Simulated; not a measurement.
# Cu2Mn2S4, r2SCAN: a self-consistent calculation at fixed positions

Program: an electronic-structure code (development build), plane waves with its own PAW datasets. The cell is a known structure type with other elements put in, at an estimated volume. It was generated, and needn't be a real material.

## Input

Lengths are in Å, energies in eV and positions fractional. Keys for the starting density, mixing and convergence are left out.

```yaml
crystal:
  lattice:
    - [0.0, 5.36919722, 0.0]
    - [5.36919722, 0.0, 0.0]
    - [2.68459811, 2.68459811, -5.25685209]
  atoms:
    - { symbol: Cu, position: [0.0, 0.0, 0.0] }
    - { symbol: Cu, position: [0.75, 0.25, 0.5] }
    - { symbol: Mn, position: [0.5, 0.5, 0.0] }
    - { symbol: Mn, position: [0.25, 0.75, 0.5] }
    - { symbol: S, position: [0.375, 0.393, 0.75] }
    - { symbol: S, position: [0.607, 0.125, 0.25] }
    - { symbol: S, position: [0.875, 0.857, 0.75] }
    - { symbol: S, position: [0.143, 0.625, 0.25] }
kpoints:
  mp_grid: { grid: [4, 4, 4], shift: [0.0, 0.0, 0.0] }
magnetization:
  spin_polarized: true
scf:
  occupations: { method: fermi_dirac }
hamiltonian:
  pseudopotentials: { kind: paw }
  xc: r2scan
basis:
  ecutwfc: 500
```

## Result

- Free energy: -24698.9023 eV per cell, -3087.3628 eV per atom (its zero depends on the PAW datasets)
- Energy extrapolated to zero smearing: -24698.8473 eV per cell
- Valence electrons: 92
- k-points at the start of the run: 13
- Spin: collinear
- Total spin moment of the cell: about 8.0 μB

Electrons near each atom are the smooth valence density's integral over a sphere (radii in Å: Cu 1.40, Mn 1.40, S 1.32). The spheres may overlap, only waves up to 11 Å⁻¹ are summed, and the values aren't ionic charges. The spin moments are the program's own, from other spheres that don't overlap.

| Atom | Electrons | Spin moment, μB |
|---|---|---|
| Cu 1 | 18.54 | -0.13 |
| Cu 2 | 18.54 | -0.13 |
| Mn 3 | 14.59 | 3.65 |
| Mn 4 | 14.59 | 3.65 |
| S 5 | 5.53 | -0.04 |
| S 6 | 5.53 | -0.04 |
| S 7 | 5.53 | -0.04 |
| S 8 | 5.53 | -0.04 |

Long-wave Fourier components of the smooth valence density, as its integral over the cell times exp(-iG·r), in electrons:

| h k l | d, Å | Re | Im |
|---|---|---|---|
| 0 1 0 | 4.782 | 3.56 | -3.56 |
| 0 1 1 | 4.782 | 3.56 | 3.56 |
| 1 0 0 | 4.782 | 3.56 | 3.56 |
| 1 0 1 | 4.782 | 3.56 | -3.56 |
| 1 1 2 | 3.078 | 50.3 | -10.9 |
| 1 -1 1 | 3.078 | 50.3 | 10.9 |
| 1 -1 -1 | 3.078 | 50.3 | -10.9 |
| 1 1 0 | 3.078 | 50.3 | 10.9 |
| 0 1 2 | 2.935 | 4.67 | -4.67 |
| 0 1 -1 | 2.935 | 4.67 | 4.67 |
| 1 0 2 | 2.935 | 4.67 | 4.67 |
| 1 0 -1 | 2.935 | 4.67 | -4.67 |
| 0 2 1 | 2.685 | 38.5 | 0.00 |
| 2 0 1 | 2.685 | 38.5 | 0.00 |

This state isn't known to be the ground state.
